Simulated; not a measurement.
# P3Mg3Ce3, PBE +U: a self-consistent calculation at fixed positions

Program: an electronic-structure code (development build), plane waves with its own PAW datasets. The cell is a known structure type with other elements put in, at an estimated volume. It was generated, and needn't be a real material.

## Input

Lengths are in Å, energies in eV and positions fractional. Keys for the starting density, mixing and convergence are left out.

```yaml
crystal:
  lattice:
    - [3.75866108, 6.51018878, 0.0]
    - [-3.75866108, 6.51018878, 0.0]
    - [0.0, 0.0, 4.54215215]
  atoms:
    - { symbol: P, position: [0.0, 0.0, 0.0] }
    - { symbol: P, position: [0.3333, 0.3334, 0.5] }
    - { symbol: P, position: [0.6667, 0.6666, 0.5] }
    - { symbol: Mg, position: [0.7572, 0.2428, 0.5] }
    - { symbol: Mg, position: [0.2428, 0.0, 0.5] }
    - { symbol: Mg, position: [0.0, 0.7572, 0.5] }
    - { symbol: Ce, position: [0.4224, 0.5776, 0.0] }
    - { symbol: Ce, position: [0.5776, 0.0, 0.0] }
    - { symbol: Ce, position: [0.0, 0.4224, 0.0] }
kpoints:
  mp_grid: { grid: [3, 3, 4], shift: [0.0, 0.0, 0.5] }
magnetization:
  spin_polarized: true
scf:
  occupations: { method: fermi_dirac }
hamiltonian:
  pseudopotentials: { kind: paw }
  xc: pbe
  hubbard:
    projectors: all-electron-ortho-atomic
    sites: [{ species: Ce, l: f, u_eff: 3.88 }]
basis:
  ecutwfc: 420
```

## Result

- Free energy: -27769.5104 eV per cell, -3085.5012 eV per atom (its zero depends on the PAW datasets)
- Energy extrapolated to zero smearing: -27769.4004 eV per cell
- Valence electrons: 81
- k-points at the start of the run: 8
- Spin: collinear
- Total spin moment of the cell: about 3.5 μB

Electrons near each atom are the smooth valence density's integral over a sphere (radii in Å: P 1.39, Mg 1.40, Ce 1.40). The spheres may overlap, only waves up to 11 Å⁻¹ are summed, and the values aren't ionic charges. The spin moments are the program's own, from other spheres that don't overlap.

| Atom | Electrons | Spin moment, μB |
|---|---|---|
| P 1 | 4.30 | -0.01 |
| P 2 | 4.37 | -0.01 |
| P 3 | 4.37 | -0.01 |
| Mg 4 | 8.89 | 0.00 |
| Mg 5 | 8.89 | 0.00 |
| Mg 6 | 8.89 | 0.00 |
| Ce 7 | 9.29 | 1.05 |
| Ce 8 | 9.29 | 1.05 |
| Ce 9 | 9.29 | 1.05 |

Long-wave Fourier components of the smooth valence density, as its integral over the cell times exp(-iG·r), in electrons:

| h k l | d, Å | Re | Im |
|---|---|---|---|
| 0 1 0 | 6.510 | 2.56 | 0.00 |
| 1 0 0 | 6.510 | 2.56 | 0.00 |
| 1 1 0 | 6.510 | 2.56 | 0.00 |
| 0 0 1 | 4.542 | -5.53 | 0.00 |
| 1 -1 0 | 3.759 | -6.56 | -3.59 |
| 1 2 0 | 3.759 | -6.56 | -3.59 |
| 2 1 0 | 3.759 | -6.56 | 3.59 |
| 0 1 1 | 3.725 | -7.91 | 0.00 |
| 0 1 -1 | 3.725 | -7.91 | 0.00 |
| 1 0 1 | 3.725 | -7.91 | 0.00 |
| 1 0 -1 | 3.725 | -7.91 | 0.00 |
| 1 1 1 | 3.725 | -7.91 | 0.00 |
| 1 1 -1 | 3.725 | -7.91 | 0.00 |
| 0 2 0 | 3.255 | 3.68 | 0.00 |

This state isn't known to be the ground state. An open f shell has many self-consistent states, and a run often ends in a higher one.
